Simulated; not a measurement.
# Mg3NF3, PBE: a self-consistent calculation at fixed positions

Program: an electronic-structure code (development build), plane waves with its own PAW datasets. The cell is strained, with displaced atoms. It was generated, and needn't be a real material.

## Input

Lengths are in Å, energies in eV and positions fractional. Keys for the starting density, mixing and convergence are left out.

```yaml
crystal:
  lattice:
    - [4.293379, 0.058456, -0.063671]
    - [0.058456, 4.259457, -0.078276]
    - [-0.063671, -0.078276, 4.082965]
  atoms:
    - { symbol: Mg, position: [0.018313, 0.506934, 0.49616] }
    - { symbol: Mg, position: [0.486472, 0.003175, 0.49129] }
    - { symbol: Mg, position: [0.505356, 0.505727, 0.004665] }
    - { symbol: "N", position: [0.489749, 0.50479, 0.491344] }
    - { symbol: F, position: [0.487564, 0.999913, 0.981249] }
    - { symbol: F, position: [0.000767, 0.488752, 0.002055] }
    - { symbol: F, position: [0.01806, 0.004745, 0.507623] }
kpoints:
  mp_grid: { grid: [4, 4, 5], shift: [0.5, 0.0, 0.5] }
magnetization:
  spin_polarized: false
scf:
  occupations: { method: fermi_dirac }
  lower_state_search: "off"
hamiltonian:
  pseudopotentials: { kind: paw }
  xc: pbe
basis:
  ecutwfc: 420
```

## Result

- Free energy: -8589.6204 eV per cell, -1227.0886 eV per atom (its zero depends on the PAW datasets)
- Energy extrapolated to zero smearing: -8589.6204 eV per cell
- Valence electrons: 56
- k-points at the start of the run: 40
- Spin: not polarised

Electrons near each atom are the smooth valence density's integral over a sphere (radii in Å: Mg 1.40, N 1.02, F 0.96). The spheres may overlap, only waves up to 11 Å⁻¹ are summed, and the values aren't ionic charges.

| Atom | Electrons |
|---|---|
| Mg 1 | 9.64 |
| Mg 2 | 9.67 |
| Mg 3 | 9.67 |
| N 4 | 5.02 |
| F 5 | 6.78 |
| F 6 | 6.77 |
| F 7 | 6.76 |

Long-wave Fourier components of the smooth valence density, as its integral over the cell times exp(-iG·r), in electrons:

| h k l | d, Å | Re | Im |
|---|---|---|---|
| 1 0 0 | 4.291 | -6.37 | -2.89 |
| 0 1 0 | 4.256 | -6.28 | -0.01 |
| 0 0 1 | 4.080 | -6.23 | -0.16 |
| 1 1 0 | 3.062 | -8.87 | -1.32 |
| 1 0 -1 | 3.001 | -8.80 | 1.91 |
| 0 1 -1 | 3.001 | -8.91 | -1.44 |
| 1 -1 0 | 2.982 | -8.82 | -0.35 |
| 1 0 1 | 2.914 | -8.69 | 2.22 |
| 0 1 1 | 2.892 | -8.80 | 0.92 |
| 1 1 -1 | 2.507 | 1.76 | -1.04 |
| 1 -1 1 | 2.414 | 2.18 | 0.24 |
| 1 -1 -1 | 2.402 | 2.10 | 0.47 |
| 1 1 1 | 2.395 | 2.20 | -1.26 |
| 2 0 0 | 2.145 | 33.0 | -0.77 |

This state isn't known to be the ground state.
